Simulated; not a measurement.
# PtTb2Si4N6, PBE: a self-consistent calculation at fixed positions

Program: an electronic-structure code (development build), plane waves with its own PAW datasets. The cell is a known structure type with other elements put in, then strained and with its atoms displaced. It was generated, and needn't be a real material.

## Input

Lengths are in Å, energies in eV and positions fractional. Keys for the starting density, mixing and convergence are left out.

```yaml
crystal:
  lattice:
    - [3.905114, 0.027156, 0.03964]
    - [-1.929039, 3.396581, 0.018904]
    - [-1.782544, 1.306076, 16.171609]
  atoms:
    - { symbol: Pt, position: [0.994798, 0.989435, 0.999649] }
    - { symbol: Tb, position: [0.413738, 0.552917, 0.29878] }
    - { symbol: Tb, position: [0.580522, 0.432732, 0.703512] }
    - { symbol: Si, position: [0.125599, 0.846314, 0.398666] }
    - { symbol: Si, position: [0.878674, 0.163508, 0.597234] }
    - { symbol: "N", position: [0.690572, 0.299256, 0.052308] }
    - { symbol: "N", position: [0.305414, 0.67087, 0.951734] }
    - { symbol: "N", position: [0.808857, 0.142013, 0.449798] }
    - { symbol: "N", position: [0.196737, 0.829928, 0.550374] }
    - { symbol: Si, position: [0.741612, 0.271885, 0.199736] }
    - { symbol: Si, position: [0.284922, 0.763223, 0.804174] }
    - { symbol: "N", position: [0.075578, 0.951842, 0.150531] }
    - { symbol: "N", position: [0.954409, 0.039905, 0.859703] }
kpoints:
  mp_grid: { grid: [5, 5, 2], shift: [0.0, 0.0, 0.0] }
magnetization:
  spin_polarized: false
scf:
  occupations: { method: fermi_dirac }
  lower_state_search: "off"
hamiltonian:
  pseudopotentials: { kind: paw }
  xc: pbe
basis:
  ecutwfc: 420
```

## Result

- Free energy: -37232.3291 eV per cell, -2864.0253 eV per atom (its zero depends on the PAW datasets)
- Energy extrapolated to zero smearing: -37231.4938 eV per cell
- Valence electrons: 102
- k-points at the start of the run: 26
- Spin: not polarised

Electrons near each atom are the smooth valence density's integral over a sphere (radii in Å: Pt 1.40, Tb 1.40, Si 1.40, N 1.02). The spheres may overlap, only waves up to 11 Å⁻¹ are summed, and the values aren't ionic charges.

| Atom | Electrons |
|---|---|
| Pt 1 | 16.54 |
| Tb 2 | 17.05 |
| Tb 3 | 17.01 |
| Si 4 | 3.03 |
| Si 5 | 3.00 |
| N 6 | 4.34 |
| N 7 | 4.35 |
| N 8 | 4.39 |
| N 9 | 4.39 |
| Si 10 | 3.07 |
| Si 11 | 3.05 |
| N 12 | 4.36 |
| N 13 | 4.38 |

Long-wave Fourier components of the smooth valence density, as its integral over the cell times exp(-iG·r), in electrons:

| h k l | d, Å | Re | Im |
|---|---|---|---|
| 0 0 1 | 16.173 | 8.99 | -0.30 |
| 0 0 2 | 8.086 | -2.40 | 0.63 |
| 0 0 3 | 5.391 | 29.0 | 0.37 |
| 0 0 4 | 4.043 | 19.6 | 0.34 |
| 1 0 0 | 3.406 | -1.82 | -0.73 |
| 0 1 0 | 3.396 | -2.02 | -0.06 |
| 0 1 1 | 3.387 | 20.6 | 0.82 |
| 1 0 -1 | 3.362 | 24.4 | 0.63 |
| 1 -1 -1 | 3.359 | -4.33 | -0.57 |
| 1 -1 0 | 3.339 | 20.4 | -0.71 |
| 1 0 1 | 3.306 | 7.13 | -0.12 |
| 0 1 -1 | 3.263 | 9.60 | 0.40 |
| 1 -1 -2 | 3.241 | 11.0 | -0.36 |
| 0 1 2 | 3.239 | 22.9 | 1.60 |

This state isn't known to be the ground state.
